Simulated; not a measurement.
# ZnCa2N2, a composed functional: a self-consistent calculation at fixed positions

Program: an electronic-structure code (development build), plane waves with its own PAW datasets. The cell is strained, with displaced atoms. It was generated, and needn't be a real material.

## Input

Lengths are in Å, energies in eV and positions fractional. Keys for the starting density, mixing and convergence are left out.

```yaml
crystal:
  lattice:
    - [-0.094095, 3.613319, -0.040237]
    - [3.233042, -0.094095, 0.107332]
    - [1.379904, 1.830679, -6.247245]
  atoms:
    - { symbol: Zn, position: [0.985395, 0.99047, 0.991541] }
    - { symbol: Ca, position: [0.299981, 0.344611, 0.334394] }
    - { symbol: Ca, position: [0.652683, 0.704752, 0.659112] }
    - { symbol: "N", position: [0.173374, 0.134521, 0.714583] }
    - { symbol: "N", position: [0.93133, 0.890746, 0.26898] }
kpoints:
  mp_grid: { grid: [5, 6, 3], shift: [0.0, 0.0, 0.5] }
magnetization:
  spin_polarized: false
scf:
  occupations: { method: cold, width: 0.0788 }
  lower_state_search: "off"
hamiltonian:
  pseudopotentials: { kind: paw }
  xc: { exchange: r2scan, correlation: pbesol }
basis:
  ecutwfc: 500
```

## Result

- Free energy: -7756.1134 eV per cell, -1551.2227 eV per atom (its zero depends on the PAW datasets)
- Energy extrapolated to zero smearing: -7756.1134 eV per cell
- Valence electrons: 42
- k-points at the start of the run: 46
- Spin: not polarised

Electrons near each atom are the smooth valence density's integral over a sphere (radii in Å: Zn 1.40, Ca 1.40, N 1.02). The spheres may overlap, only waves up to 11 Å⁻¹ are summed, and the values aren't ionic charges.

| Atom | Electrons |
|---|---|
| Zn 1 | 12.37 |
| Ca 2 | 8.83 |
| Ca 3 | 8.74 |
| N 4 | 5.01 |
| N 5 | 5.00 |

Long-wave Fourier components of the smooth valence density, as the integral over the cell of the density times exp(-iG·r), in electrons:

| h k l | d, Å | Re | Im |
|---|---|---|---|
| 0 0 1 | 6.270 | 0.31 | 0.30 |
| 1 0 1 | 3.486 | 6.68 | -1.03 |
| 1 0 0 | 3.450 | 8.93 | -1.90 |
| 0 1 0 | 3.171 | 9.07 | 0.86 |
| 0 0 2 | 3.135 | -4.01 | -0.05 |
| 0 1 1 | 3.077 | 6.29 | 1.71 |
| 1 0 2 | 2.759 | 12.3 | 4.91 |
| 1 0 -1 | 2.705 | 13.3 | 3.56 |
| 0 1 -1 | 2.634 | 12.7 | -1.05 |
| 0 1 2 | 2.480 | 11.5 | 0.03 |
| 1 -1 0 | 2.472 | 22.1 | 1.57 |
| 1 -1 1 | 2.349 | 1.57 | -0.73 |
| 1 1 1 | 2.342 | 20.7 | -0.29 |
| 1 -1 -1 | 2.253 | 1.96 | -1.06 |

This state isn't known to be the ground state.
